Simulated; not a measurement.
# SNa2, a composed functional: a self-consistent calculation at fixed positions

Program: an electronic-structure code (development build), plane waves with its own PAW datasets. The cell matches entry 1011374 of the Crystallography Open Database, at 1.029 times its volume per atom.

## Input

Lengths are in Å, energies in eV and positions fractional. Keys for the starting density, mixing and convergence are left out.

```yaml
crystal:
  lattice:
    - [0.0, 3.29430631, 3.29430631]
    - [3.29430631, 0.0, 3.29430631]
    - [3.29430631, 3.29430631, 0.0]
  atoms:
    - { symbol: S, position: [0.0, 0.0, 0.0] }
    - { symbol: Na, position: [0.25, 0.25, 0.25] }
    - { symbol: Na, position: [0.75, 0.75, 0.75] }
kpoints:
  mp_grid: { grid: [5, 5, 5], shift: [0.0, 0.0, 0.0] }
magnetization:
  spin_polarized: false
scf:
  occupations: { method: fermi_dirac }
  lower_state_search: "off"
hamiltonian:
  pseudopotentials: { kind: paw }
  xc: { exchange: { rpw86: 0.52, pbe: 0.48 }, correlation: pbesol }
basis:
  ecutwfc: 420
```

## Result

- Free energy: -3901.3783 eV per cell, -1300.4594 eV per atom (its zero depends on the PAW datasets)
- Energy extrapolated to zero smearing: -3901.3783 eV per cell
- Valence electrons: 24
- k-points at the start of the run: 10
- Spin: not polarised

Electrons near each atom are the smooth valence density's integral over a sphere (radii in Å: S 1.32, Na 1.40). The spheres may overlap, only waves up to 11 Å⁻¹ are summed, and the values aren't ionic charges.

| Atom | Electrons |
|---|---|
| S 1 | 5.31 |
| Na 2 | 8.30 |
| Na 3 | 8.30 |

Long-wave Fourier components of the smooth valence density, as its integral over the cell times exp(-iG·r), in electrons:

| h k l | d, Å | Re | Im |
|---|---|---|---|
| 0 0 1 | 3.804 | 3.83 | 0.00 |
| 0 1 0 | 3.804 | 3.83 | 0.00 |
| 1 0 0 | 3.804 | 3.83 | 0.00 |
| 1 1 1 | 3.804 | 3.83 | 0.00 |
| 0 1 1 | 3.294 | -10.7 | 0.00 |
| 1 0 1 | 3.294 | -10.7 | 0.00 |
| 1 1 0 | 3.294 | -10.7 | 0.00 |
| 0 1 -1 | 2.329 | 13.2 | 0.00 |
| 1 0 -1 | 2.329 | 13.2 | 0.00 |
| 1 1 2 | 2.329 | 13.2 | 0.00 |
| 1 2 1 | 2.329 | 13.2 | 0.00 |
| 1 -1 0 | 2.329 | 13.2 | 0.00 |
| 2 1 1 | 2.329 | 13.2 | 0.00 |
| 1 1 -1 | 1.986 | 0.69 | 0.00 |

This state isn't known to be the ground state.
